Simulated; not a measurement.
# Sb2Cd2Zn2S4, r2SCAN: a self-consistent calculation at fixed positions

Program: an electronic-structure code (development build), plane waves with its own PAW datasets. The cell is a known structure type with other elements put in, at an estimated volume. It was generated, and needn't be a real material.

## Input

Lengths are in Å, energies in eV and positions fractional. Keys for the starting density, mixing and convergence are left out.

```yaml
crystal:
  lattice:
    - [0.0, 3.736655, 0.0]
    - [6.149179, -1.868328, 0.0]
    - [0.177897, 0.0, -9.181649]
  atoms:
    - { symbol: Sb, position: [0.28673, 0.57346, 0.31185] }
    - { symbol: Sb, position: [0.71327, 0.42654, 0.68815] }
    - { symbol: Cd, position: [0.0, 0.0, 0.0] }
    - { symbol: Cd, position: [0.0, 0.0, 0.5] }
    - { symbol: Zn, position: [0.36487, 0.72974, 0.92411] }
    - { symbol: Zn, position: [0.63513, 0.27026, 0.07589] }
    - { symbol: S, position: [0.35424, 0.70848, 0.54971] }
    - { symbol: S, position: [0.64576, 0.29152, 0.45029] }
    - { symbol: S, position: [0.91539, 0.83078, 0.25877] }
    - { symbol: S, position: [0.08461, 0.16922, 0.74123] }
kpoints:
  mp_grid: { grid: [5, 3, 2], shift: [0.5, 0.0, 0.5] }
magnetization:
  spin_polarized: false
scf:
  occupations: { method: fermi_dirac }
  lower_state_search: "off"
hamiltonian:
  pseudopotentials: { kind: paw }
  xc: r2scan
basis:
  ecutwfc: 500
```

## Result

- Free energy: -39808.3593 eV per cell, -3980.8359 eV per atom (its zero depends on the PAW datasets)
- Energy extrapolated to zero smearing: -39808.3114 eV per cell
- Valence electrons: 118
- k-points at the start of the run: 15
- Spin: not polarised

Electrons near each atom are the smooth valence density's integral over a sphere (radii in Å: Sb 1.40, Cd 1.40, Zn 1.40, S 1.32). The spheres may overlap, only waves up to 11 Å⁻¹ are summed, and the values aren't ionic charges.

| Atom | Electrons |
|---|---|
| Sb 1 | 13.15 |
| Sb 2 | 13.15 |
| Cd 3 | 18.95 |
| Cd 4 | 18.88 |
| Zn 5 | 11.05 |
| Zn 6 | 11.05 |
| S 7 | 5.53 |
| S 8 | 5.53 |
| S 9 | 5.53 |
| S 10 | 5.53 |

Long-wave Fourier components of the smooth valence density, as its integral over the cell times exp(-iG·r), in electrons:

| h k l | d, Å | Re | Im |
|---|---|---|---|
| 0 0 1 | 9.182 | -1.22 | 0.00 |
| 0 1 0 | 6.148 | 12.4 | 0.00 |
| 0 1 1 | 5.155 | 13.5 | 0.00 |
| 0 1 -1 | 5.063 | 2.30 | 0.00 |
| 0 0 2 | 4.591 | 27.0 | 0.00 |
| 0 1 2 | 3.713 | 19.1 | 0.00 |
| 0 1 -2 | 3.645 | 55.1 | 0.00 |
| 1 0 0 | 3.575 | 14.9 | 0.00 |
| 1 -1 0 | 3.575 | 14.9 | 0.00 |
| 1 0 1 | 3.338 | -12.0 | 0.00 |
| 1 -1 -1 | 3.338 | -12.0 | 0.00 |
| 1 0 -1 | 3.325 | 1.04 | 0.00 |
| 1 -1 1 | 3.325 | 1.03 | 0.00 |
| 0 2 0 | 3.074 | 14.0 | 0.00 |

This state isn't known to be the ground state.
